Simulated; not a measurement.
# As8Ca4Zn8, r2SCAN: a self-consistent calculation at fixed positions

Program: an electronic-structure code (development build), plane waves with its own PAW datasets. The cell is strained, with displaced atoms. It was generated, and needn't be a real material.

## Input

Lengths are in Å, energies in eV and positions fractional. Keys for the starting density, mixing and convergence are left out.

```yaml
crystal:
  lattice:
    - [6.29781, 3.681639, 0.045462]
    - [-4.176318, 7.324787, 0.033949]
    - [4.216975, 0.056486, 7.182786]
  atoms:
    - { symbol: As, position: [0.037424, 0.31291, 0.26166] }
    - { symbol: As, position: [0.033222, 0.813039, 0.250826] }
    - { symbol: As, position: [0.549448, 0.075837, 0.262452] }
    - { symbol: As, position: [0.54164, 0.567731, 0.25186] }
    - { symbol: As, position: [0.466929, 0.431959, 0.745223] }
    - { symbol: As, position: [0.441628, 0.951649, 0.756634] }
    - { symbol: As, position: [0.947181, 0.180926, 0.765097] }
    - { symbol: As, position: [0.9717, 0.684666, 0.740655] }
    - { symbol: Ca, position: [0.013918, 0.979935, 0.00151] }
    - { symbol: Ca, position: [0.975664, 0.522423, 0.009805] }
    - { symbol: Ca, position: [0.497876, 0.254923, 0.995775] }
    - { symbol: Ca, position: [0.514676, 0.740769, 0.992529] }
    - { symbol: Zn, position: [0.359539, 0.160493, 0.630047] }
    - { symbol: Zn, position: [0.372294, 0.644072, 0.625816] }
    - { symbol: Zn, position: [0.836187, 0.409366, 0.630006] }
    - { symbol: Zn, position: [0.852642, 0.901383, 0.640395] }
    - { symbol: Zn, position: [0.167579, 0.086649, 0.374894] }
    - { symbol: Zn, position: [0.132611, 0.58045, 0.361344] }
    - { symbol: Zn, position: [0.630581, 0.331434, 0.355716] }
    - { symbol: Zn, position: [0.654176, 0.830307, 0.351423] }
kpoints:
  mp_grid: { grid: [3, 3, 3], shift: [0.0, 0.0, 0.5] }
magnetization:
  spin_polarized: false
scf:
  occupations: { method: fermi_dirac }
  lower_state_search: "off"
hamiltonian:
  pseudopotentials: { kind: paw }
  xc: r2scan
basis:
  ecutwfc: 500
```

## Result

- Free energy: -72823.2889 eV per cell, -3641.1644 eV per atom (its zero depends on the PAW datasets)
- Energy extrapolated to zero smearing: -72823.2875 eV per cell
- Valence electrons: 256
- k-points at the start of the run: 14
- Spin: not polarised

Electrons near each atom are the smooth valence density's integral over a sphere (radii in Å: As 1.40, Ca 1.40, Zn 1.40). The spheres may overlap, only waves up to 11 Å⁻¹ are summed, and the values aren't ionic charges.

| Atom | Electrons |
|---|---|
| As 1 | 14.20 |
| As 2 | 14.24 |
| As 3 | 14.31 |
| As 4 | 14.28 |
| As 5 | 14.28 |
| As 6 | 14.19 |
| As 7 | 14.13 |
| As 8 | 14.26 |
| Ca 9 | 8.45 |
| Ca 10 | 8.43 |
| Ca 11 | 8.40 |
| Ca 12 | 8.37 |
| Zn 13 | 11.24 |
| Zn 14 | 11.15 |
| Zn 15 | 11.20 |
| Zn 16 | 11.16 |
| Zn 17 | 11.11 |
| Zn 18 | 11.20 |
| Zn 19 | 11.30 |
| Zn 20 | 11.23 |

Long-wave Fourier components of the smooth valence density, as the integral over the cell of the density times exp(-iG·r), in electrons:

| h k l | d, Å | Re | Im |
|---|---|---|---|
| 0 1 0 | 8.106 | -1.68 | -0.36 |
| 0 0 1 | 7.168 | -25.4 | -1.28 |
| 1 0 1 | 6.534 | 3.51 | 0.81 |
| 1 0 0 | 6.469 | -2.51 | 3.28 |
| 0 1 -1 | 6.298 | 0.72 | 1.06 |
| 1 1 0 | 5.430 | 0.22 | 3.88 |
| 1 -1 1 | 5.393 | 2.62 | 0.07 |
| 1 1 1 | 4.827 | 3.67 | 2.92 |
| 0 1 1 | 4.759 | 2.57 | 4.49 |
| 1 -1 0 | 4.750 | 3.11 | -10.4 |
| 0 2 0 | 4.053 | -0.45 | -4.87 |
| 0 2 -1 | 4.036 | -1.56 | -3.15 |
| 1 0 2 | 4.020 | 2.57 | -3.88 |
| 1 0 -1 | 3.975 | 0.72 | 3.00 |

This state isn't known to be the ground state.
